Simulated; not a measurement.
# Ir2Li2Sn8, a composed functional: a self-consistent calculation at fixed positions

Program: an electronic-structure code (development build), plane waves with its own PAW datasets. The cell matches entry 1529009 of the Crystallography Open Database, at 1.013 times its volume per atom.

## Input

Lengths are in Å, energies in eV and positions fractional. Keys for the starting density, mixing and convergence are left out.

```yaml
crystal:
  lattice:
    - [0.0, 6.584766, 0.0]
    - [6.584766, 0.0, 0.0]
    - [3.292383, 3.292383, -5.667587]
  atoms:
    - { symbol: Ir, position: [0.25, 0.25, 0.5] }
    - { symbol: Ir, position: [0.75, 0.75, 0.5] }
    - { symbol: Li, position: [0.0, 0.0, 0.0] }
    - { symbol: Li, position: [0.5, 0.5, 0.0] }
    - { symbol: Sn, position: [0.7095, 0.5245, 0.266] }
    - { symbol: Sn, position: [0.5245, 0.0245, 0.266] }
    - { symbol: Sn, position: [0.0245, 0.2095, 0.266] }
    - { symbol: Sn, position: [0.2095, 0.7095, 0.266] }
    - { symbol: Sn, position: [0.7905, 0.2905, 0.734] }
    - { symbol: Sn, position: [0.9755, 0.7905, 0.734] }
    - { symbol: Sn, position: [0.4755, 0.9755, 0.734] }
    - { symbol: Sn, position: [0.2905, 0.4755, 0.734] }
kpoints:
  mp_grid: { grid: [3, 3, 3], shift: [0.0, 0.0, 0.5] }
magnetization:
  spin_polarized: false
scf:
  occupations: { method: fermi_dirac }
  lower_state_search: "off"
hamiltonian:
  pseudopotentials: { kind: paw }
  xc: { exchange: r2scan, correlation: pbe }
basis:
  ecutwfc: 500
```

## Result

- Free energy: -72613.2901 eV per cell, -6051.1075 eV per atom (its zero depends on the PAW datasets)
- Energy extrapolated to zero smearing: -72613.2553 eV per cell
- Valence electrons: 152
- k-points at the start of the run: 6
- Spin: not polarised

Electrons near each atom are the smooth valence density's integral over a sphere (radii in Å: Ir 1.40, Li 1.40, Sn 1.40). The spheres may overlap, only waves up to 11 Å⁻¹ are summed, and the values aren't ionic charges.

| Atom | Electrons |
|---|---|
| Ir 1 | 16.02 |
| Ir 2 | 16.02 |
| Li 3 | 2.86 |
| Li 4 | 2.86 |
| Sn 5 | 12.27 |
| Sn 6 | 12.27 |
| Sn 7 | 12.27 |
| Sn 8 | 12.27 |
| Sn 9 | 12.27 |
| Sn 10 | 12.27 |
| Sn 11 | 12.27 |
| Sn 12 | 12.27 |

Long-wave Fourier components of the smooth valence density, as its integral over the cell times exp(-iG·r), in electrons:

| h k l | d, Å | Re | Im |
|---|---|---|---|
| 0 0 1 | 5.668 | -33.5 | 0.00 |
| 1 1 1 | 4.656 | 5.56 | 0.00 |
| 1 -1 0 | 4.656 | 5.56 | 0.00 |
| 1 1 0 | 3.598 | -17.0 | 0.00 |
| 1 1 2 | 3.598 | -17.0 | 0.00 |
| 1 -1 1 | 3.598 | -17.0 | 0.00 |
| 1 -1 -1 | 3.598 | -17.0 | 0.00 |
| 0 2 1 | 3.292 | -2.02 | 0.00 |
| 2 0 1 | 3.292 | -2.02 | 0.00 |
| 1 2 1 | 2.850 | 32.1 | 0.00 |
| 1 2 2 | 2.850 | 32.1 | 0.00 |
| 1 -2 0 | 2.850 | -32.1 | 0.00 |
| 1 -2 -1 | 2.850 | -32.1 | 0.00 |
| 2 1 1 | 2.850 | -32.1 | 0.00 |

This state isn't known to be the ground state.
